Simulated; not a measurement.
# Na4Mg2Sn4O12, a composed functional: a self-consistent calculation at fixed positions

Program: an electronic-structure code (development build), plane waves with its own PAW datasets. The cell is disordered. It was generated, and needn't be a real material.

## Input

Lengths are in Å, energies in eV and positions fractional. Keys for the starting density, mixing and convergence are left out.

```yaml
crystal:
  lattice:
    - [7.561994, 0.105974, 0.218131]
    - [0.085695, 5.886436, 0.09336]
    - [-0.161457, -1.984749, 7.097015]
  atoms:
    - { symbol: Na, position: [0.502253, 0.949428, 0.891464] }
    - { symbol: Na, position: [0.145316, 0.942447, 0.316904] }
    - { symbol: Na, position: [0.692369, 0.572312, 0.566817] }
    - { symbol: Na, position: [0.738148, 0.058227, 0.248333] }
    - { symbol: Mg, position: [0.307209, 0.667687, 0.561203] }
    - { symbol: Mg, position: [0.876977, 0.574504, 0.215147] }
    - { symbol: Sn, position: [0.599832, 0.469404, 0.92763] }
    - { symbol: Sn, position: [0.280378, 0.298673, 0.766157] }
    - { symbol: Sn, position: [0.133337, 0.75447, 0.906868] }
    - { symbol: Sn, position: [0.204828, 0.335663, 0.143568] }
    - { symbol: O, position: [0.954503, 0.335095, 0.414427] }
    - { symbol: O, position: [0.552092, 0.185952, 0.537861] }
    - { symbol: O, position: [0.018473, 0.166687, 0.621223] }
    - { symbol: O, position: [0.420593, 0.669573, 0.175184] }
    - { symbol: O, position: [0.98189, 0.409033, 0.84006] }
    - { symbol: O, position: [0.769243, 0.213158, 0.670778] }
    - { symbol: O, position: [0.864871, 0.922532, 0.555529] }
    - { symbol: O, position: [0.863257, 0.241543, 0.976166] }
    - { symbol: O, position: [0.42201, 0.159397, 0.324088] }
    - { symbol: O, position: [0.58443, 0.434133, 0.231588] }
    - { symbol: O, position: [0.06434, 0.472856, 0.626982] }
    - { symbol: O, position: [0.955622, 0.006649, 0.79104] }
kpoints:
  mp_grid: { grid: [3, 3, 3], shift: [0.5, 0.5, 0.5] }
magnetization:
  spin_polarized: false
scf:
  occupations: { method: fermi_dirac, width: 0.0108 }
  lower_state_search: "off"
hamiltonian:
  pseudopotentials: { kind: paw }
  xc: { exchange: r2scan, correlation: pbe }
basis:
  ecutwfc: 500
```

## Result

- Free energy: -40742.7594 eV per cell, -1851.9436 eV per atom (its zero depends on the PAW datasets)
- Energy extrapolated to zero smearing: -40742.7575 eV per cell
- Valence electrons: 184
- k-points at the start of the run: 14
- Spin: not polarised

Electrons near each atom are the smooth valence density's integral over a sphere (radii in Å: Na 1.40, Mg 1.40, Sn 1.40, O 0.95). The spheres may overlap, only waves up to 11 Å⁻¹ are summed, and the values aren't ionic charges.

| Atom | Electrons |
|---|---|
| Na 1 | 8.32 |
| Na 2 | 8.37 |
| Na 3 | 8.33 |
| Na 4 | 8.27 |
| Mg 5 | 8.76 |
| Mg 6 | 8.88 |
| Sn 7 | 12.16 |
| Sn 8 | 12.30 |
| Sn 9 | 12.23 |
| Sn 10 | 12.09 |
| O 11 | 5.48 |
| O 12 | 5.37 |
| O 13 | 5.41 |
| O 14 | 5.44 |
| O 15 | 5.50 |
| O 16 | 5.39 |
| O 17 | 5.40 |
| O 18 | 5.48 |
| O 19 | 5.43 |
| O 20 | 5.46 |
| O 21 | 5.54 |
| O 22 | 5.42 |

Long-wave Fourier components of the smooth valence density, as its integral over the cell times exp(-iG·r), in electrons:

| h k l | d, Å | Re | Im |
|---|---|---|---|
| 1 0 0 | 7.562 | 11.1 | -4.26 |
| 0 0 1 | 7.128 | 3.65 | 10.6 |
| 0 1 0 | 5.692 | -18.1 | -23.5 |
| 1 0 1 | 5.213 | -1.03 | 0.21 |
| 1 0 -1 | 5.162 | -8.70 | -13.9 |
| 0 1 -1 | 5.129 | -12.2 | 3.34 |
| 1 1 0 | 4.616 | 11.2 | -1.58 |
| 1 -1 0 | 4.482 | -3.06 | 2.71 |
| 1 1 -1 | 4.286 | 1.21 | -6.78 |
| 1 -1 1 | 4.205 | -10.2 | -4.43 |
| 0 1 1 | 3.981 | -4.68 | 1.07 |
| 2 0 0 | 3.781 | -0.91 | -6.71 |
| 0 0 2 | 3.564 | -13.5 | -0.36 |
| 1 1 1 | 3.562 | -2.76 | 3.27 |

This state isn't known to be the ground state.
